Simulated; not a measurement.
# Li4F4, a composed functional: a self-consistent calculation at fixed positions

Program: an electronic-structure code (development build), plane waves with its own PAW datasets. The cell is disordered. It was generated, and needn't be a real material.

## Input

Lengths are in Å, energies in eV and positions fractional. Keys for the starting density, mixing and convergence are left out.

```yaml
crystal:
  lattice:
    - [3.756073, -0.240383, 0.139069]
    - [-0.254866, 4.379614, -0.059884]
    - [0.085849, 0.75087, 4.232829]
  atoms:
    - { symbol: Li, position: [0.805376, 0.216594, 0.393372] }
    - { symbol: Li, position: [0.847376, 0.760938, 0.137794] }
    - { symbol: Li, position: [0.128715, 0.271984, 0.864808] }
    - { symbol: Li, position: [0.269498, 0.836466, 0.543719] }
    - { symbol: F, position: [0.344984, 0.550372, 0.166528] }
    - { symbol: F, position: [0.633481, 0.34586, 0.969846] }
    - { symbol: F, position: [0.524294, 0.010752, 0.883645] }
    - { symbol: F, position: [0.579153, 0.501792, 0.63551] }
kpoints:
  mp_grid: { grid: [5, 4, 4], shift: [0.0, 0.5, 0.5] }
magnetization:
  spin_polarized: false
scf:
  occupations: { method: fermi_dirac }
  lower_state_search: "off"
hamiltonian:
  pseudopotentials: { kind: paw }
  xc: { exchange: r2scan, correlation: pbe }
basis:
  ecutwfc: 500
```

## Result

- Free energy: -4053.6952 eV per cell, -506.7119 eV per atom (its zero depends on the PAW datasets)
- Energy extrapolated to zero smearing: -4053.6675 eV per cell
- Valence electrons: 40
- k-points at the start of the run: 40
- Spin: not polarised

Electrons near each atom are the smooth valence density's integral over a sphere (radii in Å: Li 1.40, F 0.96). The spheres may overlap, only waves up to 11 Å⁻¹ are summed, and the values aren't ionic charges.

| Atom | Electrons |
|---|---|
| Li 1 | 3.06 |
| Li 2 | 3.16 |
| Li 3 | 3.53 |
| Li 4 | 3.00 |
| F 5 | 6.79 |
| F 6 | 7.03 |
| F 7 | 6.88 |
| F 8 | 6.88 |

Long-wave Fourier components of the smooth valence density, as its integral over the cell times exp(-iG·r), in electrons:

| h k l | d, Å | Re | Im |
|---|---|---|---|
| 0 1 0 | 4.294 | -8.23 | -3.71 |
| 0 0 1 | 4.235 | 8.96 | 3.71 |
| 1 0 0 | 3.730 | -15.8 | 3.39 |
| 0 1 1 | 3.303 | 4.70 | -0.72 |
| 1 -1 0 | 3.019 | -1.05 | -1.31 |
| 1 0 1 | 2.896 | -8.04 | -4.47 |
| 0 1 -1 | 2.792 | -2.77 | -7.16 |
| 1 0 -1 | 2.712 | -1.04 | 6.40 |
| 1 1 0 | 2.649 | 8.85 | 1.11 |
| 1 -1 -1 | 2.536 | -8.48 | 1.09 |
| 1 1 1 | 2.414 | 1.21 | 2.29 |
| 1 -1 1 | 2.387 | 2.50 | -1.35 |
| 0 2 0 | 2.147 | 5.29 | 2.21 |
| 0 0 2 | 2.118 | 3.00 | -1.51 |

This state isn't known to be the ground state.
